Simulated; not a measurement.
# Os4B8, a composed functional: a self-consistent calculation at fixed positions

Program: an electronic-structure code (development build), plane waves with its own PAW datasets. The cell is strained, with displaced atoms. It was generated, and needn't be a real material.

## Input

Lengths are in Å, energies in eV and positions fractional. Keys for the starting density, mixing and convergence are left out.

```yaml
crystal:
  lattice:
    - [4.777135, 0.009098, -0.000588]
    - [0.011156, 5.871455, 0.012668]
    - [-0.000514, 0.009034, 4.198309]
  atoms:
    - { symbol: Os, position: [0.259865, 0.133908, 0.157096] }
    - { symbol: Os, position: [0.246896, 0.630107, 0.149957] }
    - { symbol: Os, position: [0.751965, 0.379384, 0.836646] }
    - { symbol: Os, position: [0.73115, 0.87301, 0.847108] }
    - { symbol: B, position: [0.055723, 0.132001, 0.625372] }
    - { symbol: B, position: [0.053495, 0.614804, 0.635893] }
    - { symbol: B, position: [0.430552, 0.12371, 0.627413] }
    - { symbol: B, position: [0.446139, 0.613952, 0.646924] }
    - { symbol: B, position: [0.551027, 0.377499, 0.357577] }
    - { symbol: B, position: [0.566881, 0.892524, 0.358995] }
    - { symbol: B, position: [0.937908, 0.38669, 0.337997] }
    - { symbol: B, position: [0.944929, 0.872262, 0.376549] }
kpoints:
  mp_grid: { grid: [4, 3, 4], shift: [0.0, 0.0, 0.0] }
magnetization:
  spin_polarized: false
scf:
  occupations: { method: methfessel_paxton, width: 0.2079 }
  lower_state_search: "off"
hamiltonian:
  pseudopotentials: { kind: paw }
  xc: { exchange: r2scan, correlation: pbe }
basis:
  ecutwfc: 500
```

## Result

- Free energy: -46837.0799 eV per cell, -3903.0900 eV per atom (its zero depends on the PAW datasets)
- Energy extrapolated to zero smearing: -46837.0798 eV per cell
- Valence electrons: 88
- k-points at the start of the run: 26
- Spin: not polarised

Electrons near each atom are the smooth valence density's integral over a sphere (radii in Å: Os 1.40, B 1.15). The spheres may overlap, only waves up to 11 Å⁻¹ are summed, and the values aren't ionic charges.

| Atom | Electrons |
|---|---|
| Os 1 | 15.25 |
| Os 2 | 15.18 |
| Os 3 | 15.26 |
| Os 4 | 15.16 |
| B 5 | 3.18 |
| B 6 | 3.21 |
| B 7 | 3.29 |
| B 8 | 3.21 |
| B 9 | 3.25 |
| B 10 | 3.23 |
| B 11 | 3.22 |
| B 12 | 3.18 |

Long-wave Fourier components of the smooth valence density, as the integral over the cell of the density times exp(-iG·r), in electrons:

| h k l | d, Å | Re | Im |
|---|---|---|---|
| 0 1 0 | 5.871 | -0.91 | -0.13 |
| 1 0 0 | 4.777 | -1.80 | -0.03 |
| 0 0 1 | 4.198 | 15.9 | 0.12 |
| 1 1 0 | 3.712 | -2.45 | -0.32 |
| 1 -1 0 | 3.699 | -1.07 | 0.01 |
| 0 1 1 | 3.422 | -0.92 | 0.20 |
| 0 1 -1 | 3.408 | 0.09 | 1.46 |
| 1 0 -1 | 3.154 | 27.5 | 0.12 |
| 1 0 1 | 3.153 | -29.3 | -0.92 |
| 0 2 0 | 2.936 | -0.54 | 0.04 |
| 1 1 1 | 2.785 | 0.87 | 0.24 |
| 1 -1 -1 | 2.779 | 0.07 | 1.16 |
| 1 1 -1 | 2.778 | -2.41 | -0.13 |
| 1 -1 1 | 2.771 | -1.45 | 0.62 |

This state isn't known to be the ground state.
